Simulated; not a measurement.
# Ag4Ba2LaS6, r2SCAN: a self-consistent calculation at fixed positions

Program: an electronic-structure code (development build), plane waves with its own PAW datasets. The cell is a crystal's, with a point defect. It was generated, and needn't be a real material.

## Input

Lengths are in Å, energies in eV and positions fractional. Keys for the starting density, mixing and convergence are left out.

```yaml
crystal:
  lattice:
    - [-0.045132, 4.197736, -0.01302]
    - [6.960693, -2.173087, 0.007056]
    - [0.937138, 0.024365, -11.101513]
  atoms:
    - { symbol: Ag, position: [0.045322, 0.041829, 0.740407] }
    - { symbol: Ag, position: [0.975811, 0.956677, 0.250463] }
    - { symbol: Ba, position: [0.265875, 0.478514, 0.325077] }
    - { symbol: Ba, position: [0.70837, 0.483261, 0.732375] }
    - { symbol: La, position: [0.485244, 0.986494, 0.485695] }
    - { symbol: S, position: [0.158377, 0.326654, 0.904414] }
    - { symbol: S, position: [0.837337, 0.665948, 0.100589] }
    - { symbol: S, position: [0.084103, 0.268472, 0.546741] }
    - { symbol: S, position: [0.804967, 0.738943, 0.44891] }
    - { symbol: Ag, position: [0.331058, 0.71484, 0.964483] }
    - { symbol: Ag, position: [0.693699, 0.331802, 0.033931] }
    - { symbol: S, position: [0.423353, 0.835858, 0.749708] }
    - { symbol: S, position: [0.57617, 0.198739, 0.267925] }
kpoints:
  mp_grid: { grid: [5, 3, 2], shift: [0.0, 0.0, 0.0] }
magnetization:
  spin_polarized: false
scf:
  occupations: { method: fermi_dirac }
  lower_state_search: "off"
hamiltonian:
  pseudopotentials: { kind: paw }
  xc: r2scan
basis:
  ecutwfc: 500
```

## Result

- Free energy: -54059.4707 eV per cell, -4158.4208 eV per atom (its zero depends on the PAW datasets)
- Energy extrapolated to zero smearing: -54059.3923 eV per cell
- Valence electrons: 143
- k-points at the start of the run: 16
- Spin: not polarised

Electrons near each atom are the smooth valence density's integral over a sphere (radii in Å: Ag 1.40, Ba 1.40, La 1.40, S 1.32). The spheres may overlap, only waves up to 11 Å⁻¹ are summed, and the values aren't ionic charges.

| Atom | Electrons |
|---|---|
| Ag 1 | 18.04 |
| Ag 2 | 17.97 |
| Ba 3 | 7.45 |
| Ba 4 | 7.37 |
| La 5 | 8.25 |
| S 6 | 5.35 |
| S 7 | 5.29 |
| S 8 | 5.42 |
| S 9 | 5.49 |
| Ag 10 | 18.00 |
| Ag 11 | 18.04 |
| S 12 | 5.39 |
| S 13 | 5.43 |

Long-wave Fourier components of the smooth valence density, as its integral over the cell times exp(-iG·r), in electrons:

| h k l | d, Å | Re | Im |
|---|---|---|---|
| 0 0 1 | 11.101 | 17.4 | -0.08 |
| 0 1 0 | 6.912 | 12.7 | 0.23 |
| 0 1 1 | 6.103 | -18.9 | 2.80 |
| 0 1 -1 | 5.658 | -20.8 | 1.57 |
| 0 0 2 | 5.551 | -4.53 | 5.12 |
| 0 1 2 | 4.518 | -39.2 | 1.02 |
| 0 1 -2 | 4.160 | -20.5 | 4.10 |
| 1 -1 0 | 4.041 | 7.96 | -2.28 |
| 1 0 0 | 3.992 | 10.8 | 0.05 |
| 1 -1 -1 | 3.820 | -10.6 | -3.26 |
| 1 0 1 | 3.793 | 4.08 | 0.89 |
| 1 -1 1 | 3.774 | -23.7 | -5.72 |
| 1 0 -1 | 3.721 | -19.0 | 2.30 |
| 0 0 3 | 3.700 | 21.4 | -4.84 |

This state isn't known to be the ground state.
